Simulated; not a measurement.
# SH2, PBE: a self-consistent calculation at fixed positions

Program: an electronic-structure code (development build), plane waves with its own PAW datasets. The system is an isolated atom, molecule or cluster in a periodic box.

## Input

Lengths are in Å, energies in eV and positions fractional. Keys for the starting density, mixing and convergence are left out.

```yaml
crystal:
  lattice:
    - [10.857096, 0.0, 0.0]
    - [0.0, 10.129968, 0.0]
    - [0.0, 0.0, 10.651013]
  atoms:
    - { symbol: S, position: [0.56358855, 0.513022464, 0.450650794], spin: 1.0 }
    - { symbol: H, position: [0.561885355, 0.471456838, 0.568159939] }
    - { symbol: H, position: [0.43641145, 0.528543162, 0.431840061] }
kpoints:
  mp_grid: { grid: [1, 1, 1], shift: [0.0, 0.0, 0.0] }
magnetization:
  spin_polarized: true
scf:
  occupations: { method: gaussian, width: 0.1091 }
hamiltonian:
  pseudopotentials: { kind: paw }
  xc: pbe
basis:
  ecutwfc: 420
total_charge: 1
```

## Result

- Free energy: -925.7499 eV per cell, -308.5833 eV per atom (its zero depends on the PAW datasets)
- Energy extrapolated to zero smearing: -925.7499 eV per cell
- Valence electrons: 7
- k-points at the start of the run: 1
- Spin: collinear
- Total spin moment of the cell: about 1.0 μB

Electrons near each atom are the smooth valence density's integral over a sphere (radii in Å: S 1.32, H 0.66). The spheres may overlap, only waves up to 11 Å⁻¹ are summed, and the values aren't ionic charges. The spin moments are the program's own, from other spheres that don't overlap.

| Atom | Electrons | Spin moment, μB |
|---|---|---|
| S 1 | 5.22 | 0.14 |
| H 2 | 0.75 | -0.01 |
| H 3 | 0.67 | -0.01 |

Long-wave Fourier components of the smooth valence density, as its integral over the cell times exp(-iG·r), in electrons:

| h k l | d, Å | Re | Im |
|---|---|---|---|
| 1 0 0 | 10.857 | -6.14 | 1.98 |
| 0 0 1 | 10.651 | -6.27 | -1.55 |
| 0 1 0 | 10.130 | -6.56 | 0.41 |
| 1 0 1 | 7.603 | 5.86 | -0.43 |
| 1 0 -1 | 7.603 | 5.13 | -3.12 |
| 1 1 0 | 7.407 | 5.70 | -2.21 |
| 1 -1 0 | 7.407 | 5.82 | -1.49 |
| 0 1 1 | 7.340 | 6.10 | 1.08 |
| 0 1 -1 | 7.340 | 5.65 | -1.81 |
| 1 1 1 | 6.081 | -5.64 | 0.77 |
| 1 1 -1 | 6.081 | -4.57 | 3.18 |
| 1 -1 1 | 6.081 | -5.35 | 0.04 |
| 1 -1 -1 | 6.081 | -5.08 | 2.64 |
| 2 0 0 | 5.428 | 4.02 | -3.05 |

This state isn't known to be the ground state.
